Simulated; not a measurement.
# Eu2P4Mn4, PBE: a self-consistent calculation at fixed positions

Program: an electronic-structure code (development build), plane waves with its own PAW datasets. The cell is strained, with displaced atoms. It was generated, and needn't be a real material.

## Input

Lengths are in Å, energies in eV and positions fractional. Keys for the starting density, mixing and convergence are left out.

```yaml
crystal:
  lattice:
    - [6.227646, 3.633302, 0.012589]
    - [-2.10616, 3.685745, -0.017172]
    - [2.086007, 3.640445, 6.976485]
  atoms:
    - { symbol: Eu, position: [0.023522, 0.026052, 0.986402] }
    - { symbol: Eu, position: [0.461711, 0.458026, 0.024764] }
    - { symbol: P, position: [0.063197, 0.365802, 0.2559] }
    - { symbol: P, position: [0.527234, 0.863266, 0.288802] }
    - { symbol: P, position: [0.445712, 0.178899, 0.751854] }
    - { symbol: P, position: [0.942025, 0.586595, 0.735095] }
    - { symbol: Mn, position: [0.362202, 0.694579, 0.624893] }
    - { symbol: Mn, position: [0.88651, 0.199331, 0.614354] }
    - { symbol: Mn, position: [0.153497, 0.750488, 0.385118] }
    - { symbol: Mn, position: [0.663323, 0.341197, 0.400218] }
kpoints:
  mp_grid: { grid: [3, 5, 3], shift: [0.5, 0.5, 0.5] }
magnetization:
  spin_polarized: false
scf:
  occupations: { method: fermi_dirac }
  lower_state_search: "off"
hamiltonian:
  pseudopotentials: { kind: paw }
  xc: pbe
basis:
  ecutwfc: 420
```

## Result

- Free energy: -36139.6081 eV per cell, -3613.9608 eV per atom (its zero depends on the PAW datasets)
- Energy extrapolated to zero smearing: -36138.5082 eV per cell
- Valence electrons: 114
- k-points at the start of the run: 23
- Spin: not polarised

Electrons near each atom are the smooth valence density's integral over a sphere (radii in Å: Eu 1.40, P 1.39, Mn 1.40). The spheres may overlap, only waves up to 11 Å⁻¹ are summed, and the values aren't ionic charges.

| Atom | Electrons |
|---|---|
| Eu 1 | 14.69 |
| Eu 2 | 14.75 |
| P 3 | 4.63 |
| P 4 | 4.51 |
| P 5 | 4.57 |
| P 6 | 4.58 |
| Mn 7 | 14.32 |
| Mn 8 | 14.35 |
| Mn 9 | 14.36 |
| Mn 10 | 14.17 |

Long-wave Fourier components of the smooth valence density, as its integral over the cell times exp(-iG·r), in electrons:

| h k l | d, Å | Re | Im |
|---|---|---|---|
| 0 0 1 | 6.979 | -13.9 | 0.70 |
| 1 0 1 | 6.415 | -1.26 | -3.19 |
| 1 0 0 | 6.396 | 2.16 | -7.48 |
| 0 1 0 | 4.071 | -7.99 | -4.43 |
| 0 1 1 | 4.052 | 7.96 | -0.90 |
| 1 0 2 | 3.916 | -1.17 | 2.69 |
| 1 0 -1 | 3.903 | -0.61 | -7.51 |
| 1 1 1 | 3.672 | -3.34 | 5.46 |
| 1 -1 0 | 3.644 | -6.17 | 3.71 |
| 2 0 1 | 3.605 | -6.40 | 6.47 |
| 0 0 2 | 3.489 | 18.4 | -1.14 |
| 1 1 0 | 3.257 | 51.0 | -2.09 |
| 1 1 2 | 3.243 | 18.2 | -0.05 |
| 1 -1 1 | 3.242 | 22.4 | -0.46 |

This state isn't known to be the ground state.
